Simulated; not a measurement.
# Al2Nd4, r2SCAN: a self-consistent calculation at fixed positions

Program: an electronic-structure code (development build), plane waves with its own PAW datasets. The cell is disordered. It was generated, and needn't be a real material.

## Input

Lengths are in Å, energies in eV and positions fractional. Keys for the starting density, mixing and convergence are left out.

```yaml
crystal:
  lattice:
    - [5.348345, 0.102137, 0.931259]
    - [0.199727, 5.257808, -0.661979]
    - [-0.666758, 0.549891, 4.703511]
  atoms:
    - { symbol: Al, position: [0.764991, 0.56966, 0.749165] }
    - { symbol: Al, position: [0.131015, 0.083401, 0.770733] }
    - { symbol: Nd, position: [0.254097, 0.593025, 0.771695] }
    - { symbol: Nd, position: [0.29029, 0.221265, 0.267057] }
    - { symbol: Nd, position: [0.640745, 0.08619, 0.758148] }
    - { symbol: Nd, position: [0.596985, 0.713659, 0.257815] }
kpoints:
  mp_grid: { grid: [4, 4, 4], shift: [0.0, 0.5, 0.5] }
magnetization:
  spin_polarized: false
scf:
  occupations: { method: gaussian, width: 0.0196 }
  lower_state_search: standard
hamiltonian:
  pseudopotentials: { kind: paw }
  xc: r2scan
basis:
  ecutwfc: 500
```

## Result

- Free energy: -30446.5226 eV per cell, -5074.4204 eV per atom (its zero depends on the PAW datasets)
- Energy extrapolated to zero smearing: -30446.5201 eV per cell
- Valence electrons: 62
- k-points at the start of the run: 32
- Spin: not polarised

Electrons near each atom are the smooth valence density's integral over a sphere (radii in Å: Al 1.40, Nd 1.40). The spheres may overlap, only waves up to 11 Å⁻¹ are summed, and the values aren't ionic charges.

| Atom | Electrons |
|---|---|
| Al 1 | 2.58 |
| Al 2 | 2.59 |
| Nd 3 | 11.97 |
| Nd 4 | 11.92 |
| Nd 5 | 11.96 |
| Nd 6 | 11.92 |

Long-wave Fourier components of the smooth valence density, as the integral over the cell of the density times exp(-iG·r), in electrons:

| h k l | d, Å | Re | Im |
|---|---|---|---|
| 1 0 0 | 5.423 | -17.2 | -6.22 |
| 0 1 0 | 5.299 | -0.32 | 0.15 |
| 0 0 1 | 4.779 | 0.52 | 3.47 |
| 1 1 0 | 3.858 | -8.38 | 5.91 |
| 1 -1 0 | 3.726 | 2.96 | 10.4 |
| 1 0 1 | 3.648 | -1.34 | 3.77 |
| 0 1 -1 | 3.576 | -0.26 | 0.22 |
| 1 0 -1 | 3.527 | 1.89 | -4.13 |
| 0 1 1 | 3.522 | -0.72 | 1.32 |
| 1 1 1 | 3.021 | -15.1 | 12.7 |
| 1 -1 1 | 2.988 | -6.96 | -18.5 |
| 1 1 -1 | 2.983 | 17.4 | -10.1 |
| 1 -1 -1 | 2.891 | 3.71 | 19.5 |
| 2 0 0 | 2.712 | -9.92 | -7.96 |

This state isn't known to be the ground state. Spin polarisation was switched off, and a magnetic state may lie much lower.
